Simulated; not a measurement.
# K2Ag2Se2, PBE: a self-consistent calculation at fixed positions

Program: an electronic-structure code (development build), plane waves with its own PAW datasets. The cell is a known structure type with other elements put in, at an estimated volume. It was generated, and needn't be a real material.

## Input

Lengths are in Å, energies in eV and positions fractional. Keys for the starting density, mixing and convergence are left out.

```yaml
crystal:
  lattice:
    - [3.271181, 4.073409, 0.0]
    - [3.271181, -4.073409, 0.0]
    - [0.0, 0.0, -6.766529]
  atoms:
    - { symbol: K, position: [0.373, 0.627, 0.75] }
    - { symbol: K, position: [0.627, 0.373, 0.25] }
    - { symbol: Ag, position: [0.0, 0.0, 0.0] }
    - { symbol: Ag, position: [0.0, 0.0, 0.5] }
    - { symbol: Se, position: [0.792, 0.208, 0.75] }
    - { symbol: Se, position: [0.208, 0.792, 0.25] }
kpoints:
  mp_grid: { grid: [4, 4, 3], shift: [0.0, 0.0, 0.5] }
magnetization:
  spin_polarized: false
scf:
  occupations: { method: fermi_dirac }
  lower_state_search: "off"
hamiltonian:
  pseudopotentials: { kind: paw }
  xc: pbe
basis:
  ecutwfc: 420
```

## Result

- Free energy: -29198.7799 eV per cell, -4866.4633 eV per atom (its zero depends on the PAW datasets)
- Energy extrapolated to zero smearing: -29198.7799 eV per cell
- Valence electrons: 88
- k-points at the start of the run: 14
- Spin: not polarised

Electrons near each atom are the smooth valence density's integral over a sphere (radii in Å: K 1.40, Ag 1.40, Se 1.40). The spheres may overlap, only waves up to 11 Å⁻¹ are summed, and the values aren't ionic charges.

| Atom | Electrons |
|---|---|
| K 1 | 7.83 |
| K 2 | 7.83 |
| Ag 3 | 18.19 |
| Ag 4 | 18.19 |
| Se 5 | 15.17 |
| Se 6 | 15.17 |

Long-wave Fourier components of the smooth valence density, as the integral over the cell of the density times exp(-iG·r), in electrons:

| h k l | d, Å | Re | Im |
|---|---|---|---|
| 0 1 0 | 5.101 | 30.1 | 0.00 |
| 1 0 0 | 5.101 | 30.1 | 0.00 |
| 1 -1 0 | 4.073 | 7.32 | 0.00 |
| 0 1 1 | 4.073 | 15.9 | 0.00 |
| 0 1 -1 | 4.073 | -15.9 | 0.00 |
| 1 0 1 | 4.073 | -15.9 | 0.00 |
| 1 0 -1 | 4.073 | 15.9 | 0.00 |
| 1 -1 1 | 3.490 | -23.4 | 0.00 |
| 1 -1 -1 | 3.490 | 23.4 | 0.00 |
| 0 0 2 | 3.383 | -7.44 | 0.00 |
| 1 1 0 | 3.271 | 60.3 | 0.00 |
| 0 1 2 | 2.820 | 25.4 | 0.00 |
| 0 1 -2 | 2.820 | 25.4 | 0.00 |
| 1 0 2 | 2.820 | 25.4 | 0.00 |

This state isn't known to be the ground state.
